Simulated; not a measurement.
# I6Cs2Pt, PBE: a self-consistent calculation at fixed positions

Program: an electronic-structure code (development build), plane waves with its own PAW datasets. The cell is strained, with displaced atoms. It was generated, and needn't be a real material.

## Input

Lengths are in Å, energies in eV and positions fractional. Keys for the starting density, mixing and convergence are left out.

```yaml
crystal:
  lattice:
    - [0.001116, 5.716547, 5.733647]
    - [5.721518, -0.008524, 5.743287]
    - [5.719356, 5.724024, -0.006362]
  atoms:
    - { symbol: I, position: [0.756674, 0.226774, 0.261023] }
    - { symbol: I, position: [0.245294, 0.741148, 0.252879] }
    - { symbol: I, position: [0.254835, 0.736595, 0.762905] }
    - { symbol: I, position: [0.729433, 0.268126, 0.739544] }
    - { symbol: I, position: [0.22212, 0.262251, 0.741603] }
    - { symbol: I, position: [0.767774, 0.774482, 0.234289] }
    - { symbol: Cs, position: [0.26967, 0.234041, 0.242504] }
    - { symbol: Cs, position: [0.801789, 0.722274, 0.730611] }
    - { symbol: Pt, position: [0.005522, 0.009312, 0.992987] }
kpoints:
  mp_grid: { grid: [3, 3, 3], shift: [0.0, 0.0, 0.0] }
magnetization:
  spin_polarized: false
scf:
  occupations: { method: fermi_dirac }
  lower_state_search: "off"
hamiltonian:
  pseudopotentials: { kind: paw }
  xc: pbe
basis:
  ecutwfc: 420
```

## Result

- Free energy: -68948.7693 eV per cell, -7660.9744 eV per atom (its zero depends on the PAW datasets)
- Energy extrapolated to zero smearing: -68948.7294 eV per cell
- Valence electrons: 138
- k-points at the start of the run: 14
- Spin: not polarised

Electrons near each atom are the smooth valence density's integral over a sphere (radii in Å: I 1.40, Cs 1.40, Pt 1.40). The spheres may overlap, only waves up to 11 Å⁻¹ are summed, and the values aren't ionic charges.

| Atom | Electrons |
|---|---|
| I 1 | 15.05 |
| I 2 | 15.03 |
| I 3 | 15.04 |
| I 4 | 15.02 |
| I 5 | 15.09 |
| I 6 | 15.07 |
| Cs 7 | 6.68 |
| Cs 8 | 6.69 |
| Pt 9 | 16.73 |

Long-wave Fourier components of the smooth valence density, as the integral over the cell of the density times exp(-iG·r), in electrons:

| h k l | d, Å | Re | Im |
|---|---|---|---|
| 0 1 0 | 6.623 | 15.0 | -0.95 |
| 0 0 1 | 6.619 | 15.1 | 0.70 |
| 1 1 1 | 6.610 | 21.2 | -0.81 |
| 1 0 0 | 6.608 | 20.4 | -0.83 |
| 1 1 0 | 5.742 | 32.0 | 5.79 |
| 1 0 1 | 5.724 | 31.4 | -1.19 |
| 0 1 1 | 5.720 | 31.8 | -5.48 |
| 0 1 -1 | 4.060 | -2.20 | 9.90 |
| 1 2 1 | 4.053 | -1.75 | 0.99 |
| 1 0 -1 | 4.051 | -2.62 | -2.42 |
| 2 1 1 | 4.048 | -1.29 | -8.45 |
| 1 -1 0 | 4.047 | -2.83 | 1.71 |
| 1 1 2 | 4.046 | -2.47 | 1.72 |
| 1 2 0 | 3.463 | 5.50 | -0.63 |

This state isn't known to be the ground state.
